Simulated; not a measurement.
# Ir3Tm4, r2SCAN: a self-consistent calculation at fixed positions

Program: an electronic-structure code (development build), plane waves with its own PAW datasets. The cell is a crystal's, with a point defect. It was generated, and needn't be a real material.

## Input

Lengths are in Å, energies in eV and positions fractional. Keys for the starting density, mixing and convergence are left out.

```yaml
crystal:
  lattice:
    - [6.820202, -0.001468, -0.021299]
    - [-0.001468, 6.760276, 0.008502]
    - [-0.010649, 0.004251, 3.388206]
  atoms:
    - { symbol: Ir, position: [0.002219, 0.005162, 0.995367] }
    - { symbol: Ir, position: [0.990667, 0.487278, 0.02751] }
    - { symbol: Ir, position: [0.504897, 0.500249, 0.967543] }
    - { symbol: Tm, position: [0.243297, 0.251228, 0.504015] }
    - { symbol: Tm, position: [0.262887, 0.762263, 0.48627] }
    - { symbol: Tm, position: [0.743985, 0.252851, 0.519622] }
    - { symbol: Tm, position: [0.74535, 0.750537, 0.475908] }
kpoints:
  mp_grid: { grid: [3, 3, 5], shift: [0.5, 0.5, 0.0] }
magnetization:
  spin_polarized: false
scf:
  occupations: { method: fermi_dirac }
  lower_state_search: standard
hamiltonian:
  pseudopotentials: { kind: paw }
  xc: r2scan
basis:
  ecutwfc: 500
```

## Result

- Free energy: -87538.0115 eV per cell, -12505.4302 eV per atom (its zero depends on the PAW datasets)
- Energy extrapolated to zero smearing: -87537.3568 eV per cell
- Valence electrons: 143
- k-points at the start of the run: 23
- Spin: not polarised

Electrons near each atom are the smooth valence density's integral over a sphere (radii in Å: Ir 1.40, Tm 1.40). The spheres may overlap, only waves up to 11 Å⁻¹ are summed, and the values aren't ionic charges.

| Atom | Electrons |
|---|---|
| Ir 1 | 15.91 |
| Ir 2 | 15.88 |
| Ir 3 | 15.96 |
| Tm 4 | 21.02 |
| Tm 5 | 20.94 |
| Tm 6 | 21.03 |
| Tm 7 | 20.99 |

Long-wave Fourier components of the smooth valence density, as its integral over the cell times exp(-iG·r), in electrons:

| h k l | d, Å | Re | Im |
|---|---|---|---|
| 1 0 0 | 6.820 | 13.2 | 1.22 |
| 0 1 0 | 6.760 | -14.2 | -1.76 |
| 1 -1 0 | 4.802 | 13.9 | 0.73 |
| 1 1 0 | 4.800 | 13.7 | -6.83 |
| 2 0 0 | 3.410 | -33.5 | -0.66 |
| 0 0 1 | 3.388 | -33.7 | -0.81 |
| 0 2 0 | 3.380 | -33.7 | 4.57 |
| 2 -1 0 | 3.045 | -6.78 | 0.30 |
| 2 1 0 | 3.044 | -14.9 | -1.57 |
| 1 0 -1 | 3.042 | 12.2 | 4.35 |
| 0 1 1 | 3.032 | -4.50 | -1.11 |
| 1 -2 0 | 3.029 | 9.66 | -0.30 |
| 1 2 0 | 3.028 | 13.4 | 1.33 |
| 1 0 1 | 3.027 | 11.2 | -2.48 |

This state isn't known to be the ground state.
